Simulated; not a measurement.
# P2K4VInSb, r2SCAN: a self-consistent calculation at fixed positions

Program: an electronic-structure code (development build), plane waves with its own PAW datasets. The cell is a stack of two films. It was generated, and needn't be a real material.

## Input

Lengths are in Å, energies in eV and positions fractional. Keys for the starting density, mixing and convergence are left out.

```yaml
crystal:
  lattice:
    - [5.139994, 0.008805, -0.018732]
    - [-2.577623, -4.405327, 0.017004]
    - [-0.050591, -0.02382, 13.653576]
  atoms:
    - { symbol: P, position: [0.950856, 0.853923, 0.523978] }
    - { symbol: P, position: [0.899597, 0.868869, 0.194262] }
    - { symbol: K, position: [0.624511, 0.278438, 0.455434] }
    - { symbol: K, position: [0.28952, 0.568147, 0.275459] }
    - { symbol: K, position: [0.591449, 0.271702, 0.1042] }
    - { symbol: K, position: [0.292782, 0.518172, 0.661865] }
    - { symbol: V, position: [0.981498, 0.904355, 0.361865] }
    - { symbol: In, position: [0.633926, 0.955144, 0.849437] }
    - { symbol: Sb, position: [0.371562, 0.273698, 0.914746] }
kpoints:
  mp_grid: { grid: [4, 4, 2], shift: [0.0, 0.5, 0.0] }
magnetization:
  spin_polarized: false
scf:
  occupations: { method: fermi_dirac }
  lower_state_search: "off"
hamiltonian:
  pseudopotentials: { kind: paw }
  xc: r2scan
total_charge: 2
basis:
  ecutwfc: 500
```

## Result

- Free energy: -22722.7083 eV per cell, -2524.7454 eV per atom (its zero depends on the PAW datasets)
- Energy extrapolated to zero smearing: -22722.5622 eV per cell
- Valence electrons: 85
- k-points at the start of the run: 16
- Spin: not polarised

Electrons near each atom are the smooth valence density's integral over a sphere (radii in Å: P 1.39, K 1.40, V 1.40, In 1.40, Sb 1.40). The spheres may overlap, only waves up to 11 Å⁻¹ are summed, and the values aren't ionic charges.

| Atom | Electrons |
|---|---|
| P 1 | 4.40 |
| P 2 | 4.33 |
| K 3 | 7.91 |
| K 4 | 7.89 |
| K 5 | 7.89 |
| K 6 | 7.79 |
| V 7 | 12.01 |
| In 8 | 11.23 |
| Sb 9 | 12.95 |

Long-wave Fourier components of the smooth valence density, as its integral over the cell times exp(-iG·r), in electrons:

| h k l | d, Å | Re | Im |
|---|---|---|---|
| 0 0 1 | 13.653 | 1.25 | -4.65 |
| 0 0 2 | 6.827 | -0.55 | 22.1 |
| 0 0 3 | 4.551 | -4.46 | 7.84 |
| 1 -1 0 | 4.445 | 13.6 | -3.62 |
| 1 0 0 | 4.432 | -11.9 | -1.26 |
| 0 1 0 | 4.401 | 5.73 | -7.14 |
| 1 -1 -1 | 4.237 | 10.8 | 3.43 |
| 1 0 -1 | 4.221 | -21.1 | 12.7 |
| 1 -1 1 | 4.217 | -12.4 | -3.17 |
| 1 0 1 | 4.210 | -14.1 | -15.1 |
| 0 1 1 | 4.193 | 8.08 | -13.5 |
| 0 1 -1 | 4.184 | -3.93 | -12.7 |
| 1 -1 -2 | 3.739 | -1.04 | -28.7 |
| 1 0 -2 | 3.725 | -3.12 | 7.31 |

This state isn't known to be the ground state.
